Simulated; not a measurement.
# La4Sc2, PBE0: a self-consistent calculation at fixed positions

Program: an electronic-structure code (development build), plane waves with its own PAW datasets. The cell is a known structure type with other elements put in, at an estimated volume. It was generated, and needn't be a real material.

## Input

Lengths are in Å, energies in eV and positions fractional. Keys for the starting density, mixing and convergence are left out.

```yaml
crystal:
  lattice:
    - [0.0, 4.626897, 4.626897]
    - [4.626897, 0.0, 4.626897]
    - [4.626897, 4.626897, 0.0]
  atoms:
    - { symbol: La, position: [0.625, 0.625, 0.625] }
    - { symbol: La, position: [0.125, 0.625, 0.625] }
    - { symbol: La, position: [0.625, 0.625, 0.125] }
    - { symbol: La, position: [0.625, 0.125, 0.625] }
    - { symbol: Sc, position: [0.0, 0.0, 0.0] }
    - { symbol: Sc, position: [0.25, 0.25, 0.25] }
kpoints:
  mp_grid: { grid: [2, 2, 2], shift: [0, 0, 0] }
magnetization:
  spin_polarized: false
scf:
  occupations: { method: fermi_dirac, width: 0.0341 }
hamiltonian:
  pseudopotentials: { kind: paw }
  xc: pbe0
basis:
  ecutwfc: 420
```

## Result

The hybrid ran on the mesh above. Its free energy and density were then corrected to a 4×4×4 mesh, by adding the change that a PBE run showed between the two meshes.

- Free energy: -29282.7490 eV per cell, -4880.4582 eV per atom (its zero depends on the PAW datasets)
- Valence electrons: 66
- k-points at the start of the run: 3
- Spin: not polarised

Electrons near each atom are the smooth valence density's integral over a sphere (radii in Å: La 1.40, Sc 1.40). The spheres may overlap, only waves up to 11 Å⁻¹ are summed, and the values aren't ionic charges.

| Atom | Electrons |
|---|---|
| La 1 | 8.37 |
| La 2 | 8.37 |
| La 3 | 8.37 |
| La 4 | 8.37 |
| Sc 5 | 9.10 |
| Sc 6 | 9.10 |

Long-wave Fourier components of the smooth valence density, as its integral over the cell times exp(-iG·r), in electrons:

| h k l | d, Å | Re | Im |
|---|---|---|---|
| 0 0 1 | 5.343 | -2.07 | 2.07 |
| 0 1 0 | 5.343 | -2.07 | 2.07 |
| 1 0 0 | 5.343 | -2.07 | 2.07 |
| 1 1 1 | 5.343 | -2.07 | -2.07 |
| 0 1 -1 | 3.272 | 13.3 | 0.00 |
| 1 0 -1 | 3.272 | 13.3 | 0.00 |
| 1 1 2 | 3.272 | 13.3 | 0.00 |
| 1 -1 0 | 3.272 | 13.3 | 0.00 |
| 1 2 1 | 3.272 | 13.3 | 0.00 |
| 2 1 1 | 3.272 | 13.3 | 0.00 |
| 0 1 2 | 2.790 | 10.5 | 10.5 |
| 0 2 1 | 2.790 | 10.5 | 10.5 |
| 1 0 2 | 2.790 | 10.5 | 10.5 |
| 1 1 -1 | 2.790 | 10.5 | -10.5 |

This state isn't known to be the ground state.
